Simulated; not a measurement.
# Tm4Pb2Pd4, a composed functional: a self-consistent calculation at fixed positions

Program: an electronic-structure code (development build), plane waves with its own PAW datasets. The cell is a known structure type with other elements put in, at an estimated volume. It was generated, and needn't be a real material.

## Input

Lengths are in Å, energies in eV and positions fractional. Keys for the starting density, mixing and convergence are left out.

```yaml
crystal:
  lattice:
    - [7.7123227, 0.0, 0.0]
    - [0.0, 7.7123227, 0.0]
    - [0.0, 0.0, 3.62307809]
  atoms:
    - { symbol: Tm, position: [0.1727, 0.6727, 0.5] }
    - { symbol: Tm, position: [0.3273, 0.1727, 0.5] }
    - { symbol: Tm, position: [0.8273, 0.3273, 0.5] }
    - { symbol: Tm, position: [0.6727, 0.8273, 0.5] }
    - { symbol: Pb, position: [0.0, 0.0, 0.0] }
    - { symbol: Pb, position: [0.5, 0.5, 0.0] }
    - { symbol: Pd, position: [0.3749, 0.8749, 0.0] }
    - { symbol: Pd, position: [0.1251, 0.3749, 0.0] }
    - { symbol: Pd, position: [0.6251, 0.1251, 0.0] }
    - { symbol: Pd, position: [0.8749, 0.6251, 0.0] }
kpoints:
  mp_grid: { grid: [3, 3, 5], shift: [0.0, 0.0, 0.0] }
magnetization:
  spin_polarized: false
scf:
  occupations: { method: fermi_dirac }
  lower_state_search: "off"
hamiltonian:
  pseudopotentials: { kind: paw }
  xc: { exchange: { b88: 0.29, slater: 0.71 }, correlation: lyp }
basis:
  ecutwfc: 420
```

## Result

- Free energy: -101398.3517 eV per cell, -10139.8352 eV per atom (its zero depends on the PAW datasets)
- Energy extrapolated to zero smearing: -101397.5852 eV per cell
- Valence electrons: 192
- k-points at the start of the run: 9
- Spin: not polarised

Electrons near each atom are the smooth valence density's integral over a sphere (radii in Å: Tm 1.40, Pb 1.40, Pd 1.40). The spheres may overlap, only waves up to 11 Å⁻¹ are summed, and the values aren't ionic charges.

| Atom | Electrons |
|---|---|
| Tm 1 | 20.98 |
| Tm 2 | 20.98 |
| Tm 3 | 20.98 |
| Tm 4 | 20.98 |
| Pb 5 | 12.10 |
| Pb 6 | 12.10 |
| Pd 7 | 17.36 |
| Pd 8 | 17.36 |
| Pd 9 | 17.36 |
| Pd 10 | 17.36 |

Long-wave Fourier components of the smooth valence density, as its integral over the cell times exp(-iG·r), in electrons:

| h k l | d, Å | Re | Im |
|---|---|---|---|
| 1 1 0 | 5.453 | -26.2 | 0.00 |
| 1 -1 0 | 5.453 | -26.2 | 0.00 |
| 0 2 0 | 3.856 | -21.7 | 0.00 |
| 2 0 0 | 3.856 | -21.7 | 0.00 |
| 0 0 1 | 3.623 | 1.58 | 0.00 |
| 1 2 0 | 3.449 | -13.1 | 0.00 |
| 1 -2 0 | 3.449 | 13.1 | 0.00 |
| 2 1 0 | 3.449 | 13.1 | 0.00 |
| 2 -1 0 | 3.449 | -13.1 | 0.00 |
| 1 1 1 | 3.018 | 5.50 | 0.00 |
| 1 1 -1 | 3.018 | 5.50 | 0.00 |
| 1 -1 1 | 3.018 | 5.50 | 0.00 |
| 1 -1 -1 | 3.018 | 5.50 | 0.00 |
| 2 2 0 | 2.727 | 32.4 | 0.00 |

This state isn't known to be the ground state.
